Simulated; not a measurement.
# Cs2La2Cd2Se6, a composed functional: a self-consistent calculation at fixed positions

Program: an electronic-structure code (development build), plane waves with its own PAW datasets. The cell is a known structure type with other elements put in, then strained and with its atoms displaced. It was generated, and needn't be a real material.

## Input

Lengths are in Å, energies in eV and positions fractional. Keys for the starting density, mixing and convergence are left out.

```yaml
crystal:
  lattice:
    - [4.646401, -0.040071, 0.102742]
    - [2.395332, -7.857897, 0.001594]
    - [-0.269478, -0.072529, -10.9816]
  atoms:
    - { symbol: Cs, position: [0.796706, 0.504149, 0.747215] }
    - { symbol: Cs, position: [0.249074, 0.477236, 0.253327] }
    - { symbol: La, position: [0.995109, 0.001666, 0.491787] }
    - { symbol: La, position: [0.004441, 0.012303, 0.999804] }
    - { symbol: Cd, position: [0.467201, 0.08126, 0.752241] }
    - { symbol: Cd, position: [0.521973, 0.932287, 0.261693] }
    - { symbol: Se, position: [0.07405, 0.870249, 0.753052] }
    - { symbol: Se, position: [0.914367, 0.120562, 0.250213] }
    - { symbol: Se, position: [0.367922, 0.25951, 0.562008] }
    - { symbol: Se, position: [0.627541, 0.733023, 0.047531] }
    - { symbol: Se, position: [0.614898, 0.739814, 0.439004] }
    - { symbol: Se, position: [0.376084, 0.266699, 0.953435] }
kpoints:
  mp_grid: { grid: [4, 3, 2], shift: [0.5, 0.5, 0.0] }
magnetization:
  spin_polarized: false
scf:
  occupations: { method: cold, width: 0.1069 }
  lower_state_search: "off"
hamiltonian:
  pseudopotentials: { kind: paw }
  xc: { exchange: slater, correlation: vwn5 }
basis:
  ecutwfc: 420
```

## Result

- Free energy: -71718.7984 eV per cell, -5976.5665 eV per atom (its zero depends on the PAW datasets)
- Energy extrapolated to zero smearing: -71718.7984 eV per cell
- Valence electrons: 176
- k-points at the start of the run: 12
- Spin: not polarised

Electrons near each atom are the smooth valence density's integral over a sphere (radii in Å: Cs 1.40, La 1.40, Cd 1.40, Se 1.40). The spheres may overlap, only waves up to 11 Å⁻¹ are summed, and the values aren't ionic charges.

| Atom | Electrons |
|---|---|
| Cs 1 | 6.67 |
| Cs 2 | 6.68 |
| La 3 | 8.16 |
| La 4 | 8.14 |
| Cd 5 | 18.79 |
| Cd 6 | 18.81 |
| Se 7 | 15.01 |
| Se 8 | 15.12 |
| Se 9 | 15.03 |
| Se 10 | 14.90 |
| Se 11 | 15.05 |
| Se 12 | 14.99 |

Long-wave Fourier components of the smooth valence density, as its integral over the cell times exp(-iG·r), in electrons:

| h k l | d, Å | Re | Im |
|---|---|---|---|
| 0 0 1 | 10.972 | -0.17 | -0.43 |
| 0 1 0 | 7.836 | 52.9 | -2.40 |
| 0 1 1 | 6.418 | 12.1 | -2.68 |
| 0 1 -1 | 6.337 | -15.8 | 0.67 |
| 0 0 2 | 5.486 | -16.0 | 4.19 |
| 0 1 2 | 4.523 | -32.6 | 4.49 |
| 1 1 0 | 4.473 | -29.5 | 0.79 |
| 0 1 -2 | 4.466 | -22.9 | -2.81 |
| 1 0 0 | 4.429 | -32.1 | -1.27 |
| 1 1 -1 | 4.203 | 21.6 | 2.72 |
| 1 0 -1 | 4.178 | -19.9 | -1.57 |
| 1 1 1 | 4.084 | -19.2 | -1.10 |
| 1 0 1 | 4.039 | 21.3 | 2.36 |
| 0 2 0 | 3.918 | -11.2 | -1.67 |

This state isn't known to be the ground state.
